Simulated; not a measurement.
# Sn4O8Cd2, a composed functional: a self-consistent calculation at fixed positions

Program: an electronic-structure code (development build), plane waves with its own PAW datasets. The cell is a known structure type with other elements put in, at an estimated volume. It was generated, and needn't be a real material.

## Input

Lengths are in Å, energies in eV and positions fractional. Keys for the starting density, mixing and convergence are left out.

```yaml
crystal:
  lattice:
    - [0.0, 4.549109, 4.549109]
    - [4.549109, 0.0, 4.549109]
    - [4.549109, 4.549109, 0.0]
  atoms:
    - { symbol: Sn, position: [0.625, 0.625, 0.625] }
    - { symbol: Sn, position: [0.125, 0.625, 0.625] }
    - { symbol: Sn, position: [0.625, 0.625, 0.125] }
    - { symbol: Sn, position: [0.625, 0.125, 0.625] }
    - { symbol: O, position: [0.865, 0.865, 0.865] }
    - { symbol: O, position: [0.845, 0.385, 0.385] }
    - { symbol: O, position: [0.865, 0.865, 0.405] }
    - { symbol: O, position: [0.385, 0.845, 0.385] }
    - { symbol: O, position: [0.405, 0.865, 0.865] }
    - { symbol: O, position: [0.385, 0.385, 0.385] }
    - { symbol: O, position: [0.865, 0.405, 0.865] }
    - { symbol: O, position: [0.385, 0.385, 0.845] }
    - { symbol: Cd, position: [0.0, 0.0, 0.0] }
    - { symbol: Cd, position: [0.25, 0.25, 0.25] }
kpoints:
  mp_grid: { grid: [4, 4, 4], shift: [0.0, 0.0, 0.0] }
magnetization:
  spin_polarized: false
scf:
  occupations: { method: gaussian, width: 0.126 }
  lower_state_search: "off"
hamiltonian:
  pseudopotentials: { kind: paw }
  xc:
    exchange: { pbe: { weight: 1.0, kappa: 0.511, mu: 0.1578 } }
    correlation: pbesol
basis:
  ecutwfc: 420
```

## Result

- Free energy: -44816.1193 eV per cell, -3201.1514 eV per atom (its zero depends on the PAW datasets)
- Energy extrapolated to zero smearing: -44816.0989 eV per cell
- Valence electrons: 144
- k-points at the start of the run: 8
- Spin: not polarised

Electrons near each atom are the smooth valence density's integral over a sphere (radii in Å: Sn 1.40, O 0.95, Cd 1.40). The spheres may overlap, only waves up to 11 Å⁻¹ are summed, and the values aren't ionic charges.

| Atom | Electrons |
|---|---|
| Sn 1 | 12.48 |
| Sn 2 | 12.48 |
| Sn 3 | 12.48 |
| Sn 4 | 12.48 |
| O 5 | 5.69 |
| O 6 | 5.69 |
| O 7 | 5.69 |
| O 8 | 5.69 |
| O 9 | 5.69 |
| O 10 | 5.69 |
| O 11 | 5.69 |
| O 12 | 5.69 |
| Cd 13 | 18.97 |
| Cd 14 | 18.97 |

Long-wave Fourier components of the smooth valence density, as its integral over the cell times exp(-iG·r), in electrons:

| h k l | d, Å | Re | Im |
|---|---|---|---|
| 0 0 1 | 5.253 | -1.61 | 1.61 |
| 0 1 0 | 5.253 | -1.61 | 1.61 |
| 1 0 0 | 5.253 | -1.61 | 1.61 |
| 1 1 1 | 5.253 | -1.61 | -1.61 |
| 0 1 -1 | 3.217 | 28.7 | 0.00 |
| 1 0 -1 | 3.217 | 28.7 | 0.00 |
| 1 1 2 | 3.217 | 28.7 | 0.00 |
| 1 2 1 | 3.217 | 28.7 | 0.00 |
| 1 -1 0 | 3.217 | 28.7 | 0.00 |
| 2 1 1 | 3.217 | 28.7 | 0.00 |
| 0 1 2 | 2.743 | 22.5 | 22.5 |
| 0 2 1 | 2.743 | 22.5 | 22.5 |
| 1 0 2 | 2.743 | 22.5 | 22.5 |
| 1 1 -1 | 2.743 | 22.5 | -22.5 |

This state isn't known to be the ground state.
